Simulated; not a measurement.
# Li2Se2H2, a composed functional: a self-consistent calculation at fixed positions

Program: an electronic-structure code (development build), plane waves with its own PAW datasets. The cell is a known structure type with other elements put in, at an estimated volume, with no exact symmetry. It was generated, and needn't be a real material.

## Input

Lengths are in Å, energies in eV and positions fractional. Keys for the starting density, mixing and convergence are left out.

```yaml
crystal:
  lattice:
    - [-6.58286983, -0.06904119, 0.02243889]
    - [-0.04155092, -3.10175186, 2.97553208]
    - [0.02145245, 3.00460652, 2.87656125]
  atoms:
    - { symbol: Li, position: [0.496177, 0.497495, 0.501957] }
    - { symbol: Li, position: [0.99672, 0.51091, 0.506447] }
    - { symbol: Se, position: [0.255895, 0.479074, 0.992043] }
    - { symbol: Se, position: [0.745511, 0.009917, 0.466557] }
    - { symbol: H, position: [0.751689, 0.97727, 0.139446] }
    - { symbol: H, position: [0.252079, 0.12822, 0.003436] }
kpoints:
  mp_grid: { grid: [3, 4, 4], shift: [0.0, 0.5, 0.5] }
magnetization:
  spin_polarized: false
scf:
  occupations: { method: fermi_dirac }
  lower_state_search: "off"
hamiltonian:
  pseudopotentials: { kind: paw }
  xc: { exchange: b88, correlation: lyp }
basis:
  ecutwfc: 420
```

## Result

- Free energy: -11406.1836 eV per cell, -1901.0306 eV per atom (its zero depends on the PAW datasets)
- Energy extrapolated to zero smearing: -11406.1836 eV per cell
- Valence electrons: 40
- k-points at the start of the run: 24
- Spin: not polarised

Electrons near each atom are the smooth valence density's integral over a sphere (radii in Å: Li 1.40, Se 1.40, H 0.66). The spheres may overlap, only waves up to 11 Å⁻¹ are summed, and the values aren't ionic charges.

| Atom | Electrons |
|---|---|
| Li 1 | 2.64 |
| Li 2 | 2.56 |
| Se 3 | 15.19 |
| Se 4 | 15.32 |
| H 5 | 0.81 |
| H 6 | 0.67 |

Long-wave Fourier components of the smooth valence density, as its integral over the cell times exp(-iG·r), in electrons:

| h k l | d, Å | Re | Im |
|---|---|---|---|
| 1 0 0 | 6.582 | -0.96 | 0.01 |
| 0 1 0 | 4.294 | -3.05 | -2.91 |
| 0 0 1 | 4.156 | -2.91 | -2.58 |
| 1 1 0 | 3.628 | -1.37 | 24.8 |
| 1 -1 0 | 3.565 | 1.61 | 24.0 |
| 1 0 -1 | 3.529 | -3.77 | -24.1 |
| 1 0 1 | 3.499 | 3.54 | -23.8 |
| 2 0 0 | 3.291 | -20.4 | 0.41 |
| 0 1 -1 | 3.051 | -17.3 | 2.18 |
| 0 1 1 | 2.925 | -16.8 | -4.64 |
| 1 1 -1 | 2.790 | -3.96 | 0.12 |
| 1 -1 1 | 2.747 | 5.22 | 0.40 |
| 1 1 1 | 2.679 | 0.27 | -0.14 |
| 1 -1 -1 | 2.667 | 0.99 | 0.03 |

This state isn't known to be the ground state.
